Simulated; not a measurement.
# GaMn3N, r2SCAN: a self-consistent calculation at fixed positions

Program: an electronic-structure code (development build), plane waves with its own PAW datasets. The cell is a known structure type with other elements put in, at an estimated volume. It was generated, and needn't be a real material.

## Input

Lengths are in Å, energies in eV and positions fractional. Keys for the starting density, mixing and convergence are left out.

```yaml
crystal:
  lattice:
    - [3.944232, 0.0, 0.0]
    - [0.0, 3.944232, 0.0]
    - [0.0, 0.0, 3.944232]
  atoms:
    - { symbol: Ga, position: [0.0, 0.0, 0.0] }
    - { symbol: Mn, position: [0.0, 0.5, 0.5] }
    - { symbol: Mn, position: [0.5, 0.0, 0.5] }
    - { symbol: Mn, position: [0.5, 0.5, 0.0] }
    - { symbol: "N", position: [0.5, 0.5, 0.5] }
kpoints:
  mp_grid: { grid: [5, 5, 5], shift: [0.5, 0.5, 0.5] }
magnetization:
  spin_polarized: false
scf:
  occupations: { method: fermi_dirac }
  lower_state_search: "off"
hamiltonian:
  pseudopotentials: { kind: paw }
  xc: r2scan
basis:
  ecutwfc: 500
```

## Result

- Free energy: -15885.9026 eV per cell, -3177.1805 eV per atom (its zero depends on the PAW datasets)
- Energy extrapolated to zero smearing: -15885.7546 eV per cell
- Valence electrons: 63
- k-points at the start of the run: 10
- Spin: not polarised

Electrons near each atom are the smooth valence density's integral over a sphere (radii in Å: Ga 1.40, Mn 1.40, N 1.02). The spheres may overlap, only waves up to 11 Å⁻¹ are summed, and the values aren't ionic charges.

| Atom | Electrons |
|---|---|
| Ga 1 | 12.04 |
| Mn 2 | 14.84 |
| Mn 3 | 14.84 |
| Mn 4 | 14.84 |
| N 5 | 5.12 |

Long-wave Fourier components of the smooth valence density, as its integral over the cell times exp(-iG·r), in electrons:

| h k l | d, Å | Re | Im |
|---|---|---|---|
| 0 0 1 | 3.944 | -5.52 | 0.00 |
| 0 1 0 | 3.944 | -5.52 | 0.00 |
| 1 0 0 | 3.944 | -5.52 | 0.00 |
| 0 1 1 | 2.789 | 1.86 | 0.00 |
| 0 1 -1 | 2.789 | 1.86 | 0.00 |
| 1 0 1 | 2.789 | 1.86 | 0.00 |
| 1 0 -1 | 2.789 | 1.86 | 0.00 |
| 1 1 0 | 2.789 | 1.86 | 0.00 |
| 1 -1 0 | 2.789 | 1.86 | 0.00 |
| 1 1 1 | 2.277 | 30.4 | 0.00 |
| 1 1 -1 | 2.277 | 30.4 | 0.00 |
| 1 -1 1 | 2.277 | 30.4 | 0.00 |
| 1 -1 -1 | 2.277 | 30.4 | 0.00 |
| 0 0 2 | 1.972 | 31.0 | 0.00 |

This state isn't known to be the ground state.
